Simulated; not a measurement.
# FeLiO2, r2SCAN: a self-consistent calculation at fixed positions

Program: an electronic-structure code (development build), plane waves with its own PAW datasets. The cell is a known structure type with other elements put in, at an estimated volume. It was generated, and needn't be a real material.

## Input

Lengths are in Å, energies in eV and positions fractional. Keys for the starting density, mixing and convergence are left out.

```yaml
crystal:
  lattice:
    - [2.94725, 0.0, 0.0]
    - [-1.473625, 2.552397, 0.0]
    - [-1.473625, 0.850799, 4.651844]
  atoms:
    - { symbol: Fe, position: [0.0, 0.0, 0.0] }
    - { symbol: Li, position: [0.5, 0.5, 0.5] }
    - { symbol: O, position: [0.25, 0.75, 0.75] }
    - { symbol: O, position: [0.75, 0.25, 0.25] }
kpoints:
  mp_grid: { grid: [7, 7, 4], shift: [0.0, 0.0, 0.0] }
magnetization:
  spin_polarized: false
scf:
  occupations: { method: fermi_dirac, width: 0.1461 }
  lower_state_search: "off"
hamiltonian:
  pseudopotentials: { kind: paw }
  xc: r2scan
basis:
  ecutwfc: 500
```

## Result

- Free energy: -5829.0275 eV per cell, -1457.2569 eV per atom (its zero depends on the PAW datasets)
- Energy extrapolated to zero smearing: -5828.8784 eV per cell
- Valence electrons: 31
- k-points at the start of the run: 60
- Spin: not polarised

Electrons near each atom are the smooth valence density's integral over a sphere (radii in Å: Fe 1.40, Li 1.40, O 0.95). The spheres may overlap, only waves up to 11 Å⁻¹ are summed, and the values aren't ionic charges.

| Atom | Electrons |
|---|---|
| Fe 1 | 15.90 |
| Li 2 | 3.58 |
| O 3 | 5.66 |
| O 4 | 5.66 |

Long-wave Fourier components of the smooth valence density, as its integral over the cell times exp(-iG·r), in electrons:

| h k l | d, Å | Re | Im |
|---|---|---|---|
| 0 0 1 | 4.652 | 11.2 | 0.00 |
| 1 0 0 | 2.511 | 8.44 | 0.00 |
| 1 -1 -1 | 2.511 | 8.44 | 0.00 |
| 0 1 0 | 2.511 | 8.44 | 0.00 |
| 1 0 -1 | 2.397 | 3.99 | 0.00 |
| 0 1 1 | 2.397 | 3.99 | 0.00 |
| 1 -1 0 | 2.397 | 3.99 | 0.00 |
| 0 0 2 | 2.326 | 3.99 | 0.00 |
| 1 0 1 | 2.060 | 16.4 | 0.00 |
| 1 -1 -2 | 2.060 | 16.4 | 0.00 |
| 0 1 -1 | 2.060 | 16.4 | 0.00 |
| 1 0 -2 | 1.884 | 6.51 | 0.00 |
| 1 -1 1 | 1.884 | 6.51 | 0.00 |
| 0 1 2 | 1.884 | 6.51 | 0.00 |

This state isn't known to be the ground state.
